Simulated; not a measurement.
# VCdSr2O6, PBEsol: a self-consistent calculation at fixed positions

Program: an electronic-structure code (development build), plane waves with its own PAW datasets. The cell is a known structure type with other elements put in, then strained and with its atoms displaced. It was generated, and needn't be a real material.

## Input

Lengths are in Å, energies in eV and positions fractional. Keys for the starting density, mixing and convergence are left out.

```yaml
crystal:
  lattice:
    - [0.00146, 3.983097, 3.985972]
    - [3.98989, -0.005405, 3.992837]
    - [3.987931, 3.988004, -0.003446]
  atoms:
    - { symbol: V, position: [0.013632, 0.007227, 0.988714] }
    - { symbol: Cd, position: [0.502199, 0.509537, 0.494229] }
    - { symbol: Sr, position: [0.25542, 0.238399, 0.245313] }
    - { symbol: Sr, position: [0.746221, 0.732445, 0.77447] }
    - { symbol: O, position: [0.738407, 0.268838, 0.250138] }
    - { symbol: O, position: [0.222568, 0.7501, 0.232578] }
    - { symbol: O, position: [0.258307, 0.716317, 0.766165] }
    - { symbol: O, position: [0.760639, 0.218542, 0.75519] }
    - { symbol: O, position: [0.281741, 0.204349, 0.741053] }
    - { symbol: O, position: [0.77167, 0.735122, 0.245188] }
kpoints:
  mp_grid: { grid: [4, 4, 4], shift: [0.0, 0.0, 0.5] }
magnetization:
  spin_polarized: false
scf:
  occupations: { method: fermi_dirac }
  lower_state_search: "off"
hamiltonian:
  pseudopotentials: { kind: paw }
  xc: pbesol
basis:
  ecutwfc: 420
```

## Result

- Free energy: -21423.8881 eV per cell, -2142.3888 eV per atom (its zero depends on the PAW datasets)
- Energy extrapolated to zero smearing: -21423.8421 eV per cell
- Valence electrons: 89
- k-points at the start of the run: 32
- Spin: not polarised

Electrons near each atom are the smooth valence density's integral over a sphere (radii in Å: V 1.40, Cd 1.40, Sr 1.40, O 0.95). The spheres may overlap, only waves up to 11 Å⁻¹ are summed, and the values aren't ionic charges.

| Atom | Electrons |
|---|---|
| V 1 | 13.17 |
| Cd 2 | 19.74 |
| Sr 3 | 8.02 |
| Sr 4 | 8.03 |
| O 5 | 5.64 |
| O 6 | 5.66 |
| O 7 | 5.66 |
| O 8 | 5.63 |
| O 9 | 5.64 |
| O 10 | 5.63 |

Long-wave Fourier components of the smooth valence density, as its integral over the cell times exp(-iG·r), in electrons:

| h k l | d, Å | Re | Im |
|---|---|---|---|
| 0 1 0 | 4.612 | -6.13 | 0.74 |
| 0 0 1 | 4.609 | -3.79 | 0.04 |
| 1 1 1 | 4.604 | -5.56 | 0.29 |
| 1 0 0 | 4.601 | -6.36 | -0.46 |
| 1 1 0 | 3.991 | 23.0 | -1.56 |
| 1 0 1 | 3.988 | 23.4 | -1.59 |
| 0 1 1 | 3.988 | 22.9 | 3.36 |
| 0 1 -1 | 2.825 | 20.3 | -1.81 |
| 1 2 1 | 2.822 | 20.7 | -1.26 |
| 1 -1 0 | 2.820 | 20.3 | -2.82 |
| 1 1 2 | 2.820 | 20.7 | -0.86 |
| 1 0 -1 | 2.820 | 20.5 | 0.03 |
| 2 1 1 | 2.817 | 20.9 | -2.63 |
| 1 2 0 | 2.409 | -6.66 | 0.05 |

This state isn't known to be the ground state.
